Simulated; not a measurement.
# Sc4Sn2Zn10, PBE: a self-consistent calculation at fixed positions

Program: an electronic-structure code (development build), plane waves with its own PAW datasets. The cell is disordered. It was generated, and needn't be a real material.

## Input

Lengths are in Å, energies in eV and positions fractional. Keys for the starting density, mixing and convergence are left out.

```yaml
crystal:
  lattice:
    - [6.763097, -0.518794, -1.122809]
    - [-0.746335, 7.475614, 0.95292]
    - [-0.831363, 0.307526, 6.321848]
  atoms:
    - { symbol: Sc, position: [0.033354, 0.282026, 0.577945] }
    - { symbol: Sc, position: [0.89062, 0.125839, 0.136323] }
    - { symbol: Sc, position: [0.408637, 0.944226, 0.752717] }
    - { symbol: Sc, position: [0.60442, 0.344632, 0.753114] }
    - { symbol: Sn, position: [0.967921, 0.659626, 0.03142] }
    - { symbol: Sn, position: [0.652743, 0.737557, 0.636263] }
    - { symbol: Zn, position: [0.232678, 0.104236, 0.992112] }
    - { symbol: Zn, position: [0.781413, 0.759359, 0.276026] }
    - { symbol: Zn, position: [0.677106, 0.433254, 0.186426] }
    - { symbol: Zn, position: [0.320686, 0.574916, 0.712052] }
    - { symbol: Zn, position: [0.177202, 0.41179, 0.019947] }
    - { symbol: Zn, position: [0.988621, 0.925481, 0.58686] }
    - { symbol: Zn, position: [0.21926, 0.863816, 0.317422] }
    - { symbol: Zn, position: [0.449115, 0.178568, 0.365122] }
    - { symbol: Zn, position: [0.955669, 0.596077, 0.642104] }
    - { symbol: Zn, position: [0.403573, 0.693356, 0.135895] }
kpoints:
  mp_grid: { grid: [3, 3, 3], shift: [0.0, 0.5, 0.5] }
magnetization:
  spin_polarized: false
scf:
  occupations: { method: fermi_dirac, width: 0.0748 }
  lower_state_search: "off"
hamiltonian:
  pseudopotentials: { kind: paw }
  xc: pbe
basis:
  ecutwfc: 420
```

## Result

- Free energy: -53778.6447 eV per cell, -3361.1653 eV per atom (its zero depends on the PAW datasets)
- Energy extrapolated to zero smearing: -53778.5417 eV per cell
- Valence electrons: 192
- k-points at the start of the run: 14
- Spin: not polarised

Electrons near each atom are the smooth valence density's integral over a sphere (radii in Å: Sc 1.40, Sn 1.40, Zn 1.40). The spheres may overlap, only waves up to 11 Å⁻¹ are summed, and the values aren't ionic charges.

| Atom | Electrons |
|---|---|
| Sc 1 | 9.49 |
| Sc 2 | 9.46 |
| Sc 3 | 9.56 |
| Sc 4 | 9.50 |
| Sn 5 | 12.50 |
| Sn 6 | 12.59 |
| Zn 7 | 11.40 |
| Zn 8 | 11.59 |
| Zn 9 | 11.27 |
| Zn 10 | 11.52 |
| Zn 11 | 11.44 |
| Zn 12 | 11.55 |
| Zn 13 | 11.38 |
| Zn 14 | 11.22 |
| Zn 15 | 11.69 |
| Zn 16 | 11.29 |

Long-wave Fourier components of the smooth valence density, as its integral over the cell times exp(-iG·r), in electrons:

| h k l | d, Å | Re | Im |
|---|---|---|---|
| 0 1 0 | 7.362 | -10.1 | 21.0 |
| 1 0 0 | 6.502 | 8.81 | -9.63 |
| 0 0 1 | 6.045 | 2.95 | -0.28 |
| 1 -1 0 | 5.272 | 8.92 | -17.3 |
| 1 0 -1 | 5.170 | -4.98 | -14.2 |
| 0 1 1 | 5.022 | -13.8 | -18.9 |
| 1 -1 -1 | 4.790 | 6.57 | 8.98 |
| 1 1 0 | 4.553 | -6.71 | -7.76 |
| 0 1 -1 | 4.386 | -11.1 | 0.24 |
| 1 0 1 | 3.933 | 6.58 | -11.8 |
| 1 1 -1 | 3.831 | 3.87 | 6.65 |
| 0 2 0 | 3.681 | -13.5 | -8.59 |
| 1 1 1 | 3.470 | -3.58 | -12.3 |
| 1 -1 1 | 3.469 | -15.2 | 3.01 |

This state isn't known to be the ground state.
